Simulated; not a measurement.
# Y6Ir12, PBE: a self-consistent calculation at fixed positions

Program: an electronic-structure code (development build), plane waves with its own PAW datasets. The cell is a slab in vacuum. It was generated, and needn't be a real material.

## Input

Lengths are in Å, energies in eV and positions fractional. Keys for the starting density, mixing and convergence are left out.

```yaml
crystal:
  lattice:
    - [5.360351, 0.0, 0.0]
    - [-2.639448, 4.734683, 0.0]
    - [0.0, 0.0, 20.128173]
  atoms:
    - { symbol: "Y", position: [0.946611, 0.06131, 0.055295] }
    - { symbol: "Y", position: [0.640308, 0.411906, 0.253599] }
    - { symbol: "Y", position: [0.322942, 0.741925, 0.472954] }
    - { symbol: "Y", position: [0.605913, 0.395129, 0.086443] }
    - { symbol: "Y", position: [0.301003, 0.760837, 0.309436] }
    - { symbol: "Y", position: [0.975234, 0.088627, 0.528645] }
    - { symbol: Ir, position: [0.622266, 0.904353, 0.174318] }
    - { symbol: Ir, position: [0.249377, 0.215372, 0.38577] }
    - { symbol: Ir, position: [0.962677, 0.571876, 0.610581] }
    - { symbol: Ir, position: [0.270957, 0.753859, 0.067859] }
    - { symbol: Ir, position: [0.946758, 0.059862, 0.280038] }
    - { symbol: Ir, position: [0.620668, 0.386608, 0.504364] }
    - { symbol: Ir, position: [0.107196, 0.385286, 0.183211] }
    - { symbol: Ir, position: [0.821938, 0.795649, 0.391284] }
    - { symbol: Ir, position: [0.484732, 0.095156, 0.614619] }
    - { symbol: Ir, position: [0.087338, 0.880325, 0.181037] }
    - { symbol: Ir, position: [0.783045, 0.243578, 0.398576] }
    - { symbol: Ir, position: [0.463437, 0.581464, 0.617856] }
kpoints:
  mp_grid: { grid: [4, 4, 1], shift: [0.0, 0.5, 0.0] }
magnetization:
  spin_polarized: false
scf:
  occupations: { method: fermi_dirac }
  lower_state_search: "off"
hamiltonian:
  pseudopotentials: { kind: paw }
  xc: pbe
basis:
  ecutwfc: 420
```

## Result

- Free energy: -166320.5516 eV per cell, -9240.0306 eV per atom (its zero depends on the PAW datasets)
- Energy extrapolated to zero smearing: -166320.2507 eV per cell
- Valence electrons: 270
- k-points at the start of the run: 8
- Spin: not polarised

Electrons near each atom are the smooth valence density's integral over a sphere (radii in Å: Y 1.40, Ir 1.40). The spheres may overlap, only waves up to 11 Å⁻¹ are summed, and the values aren't ionic charges.

| Atom | Electrons |
|---|---|
| Y 1 | 8.99 |
| Y 2 | 8.97 |
| Y 3 | 8.90 |
| Y 4 | 8.87 |
| Y 5 | 8.96 |
| Y 6 | 8.88 |
| Ir 7 | 16.14 |
| Ir 8 | 16.22 |
| Ir 9 | 15.83 |
| Ir 10 | 15.84 |
| Ir 11 | 16.32 |
| Ir 12 | 15.98 |
| Ir 13 | 16.13 |
| Ir 14 | 16.24 |
| Ir 15 | 15.83 |
| Ir 16 | 16.20 |
| Ir 17 | 16.09 |
| Ir 18 | 15.77 |

Long-wave Fourier components of the smooth valence density, as its integral over the cell times exp(-iG·r), in electrons:

| h k l | d, Å | Re | Im |
|---|---|---|---|
| 0 0 1 | 20.128 | -66.2 | -96.8 |
| 0 0 2 | 10.064 | 11.6 | -53.6 |
| 0 0 3 | 6.709 | -4.29 | 4.05 |
| 0 0 4 | 5.032 | -46.1 | -1.88 |
| 0 1 0 | 4.735 | 9.29 | -1.35 |
| 1 0 0 | 4.682 | 6.88 | 4.94 |
| 1 -1 0 | 4.648 | -0.58 | 1.23 |
| 0 1 1 | 4.609 | 10.6 | -7.25 |
| 0 1 -1 | 4.609 | 14.5 | 46.9 |
| 1 0 1 | 4.560 | 13.1 | -46.8 |
| 1 0 -1 | 4.560 | 10.2 | 9.31 |
| 1 -1 1 | 4.528 | 9.95 | 1.70 |
| 1 -1 -1 | 4.528 | -23.9 | 29.4 |
| 0 1 2 | 4.284 | 7.19 | 9.01 |

This state isn't known to be the ground state.
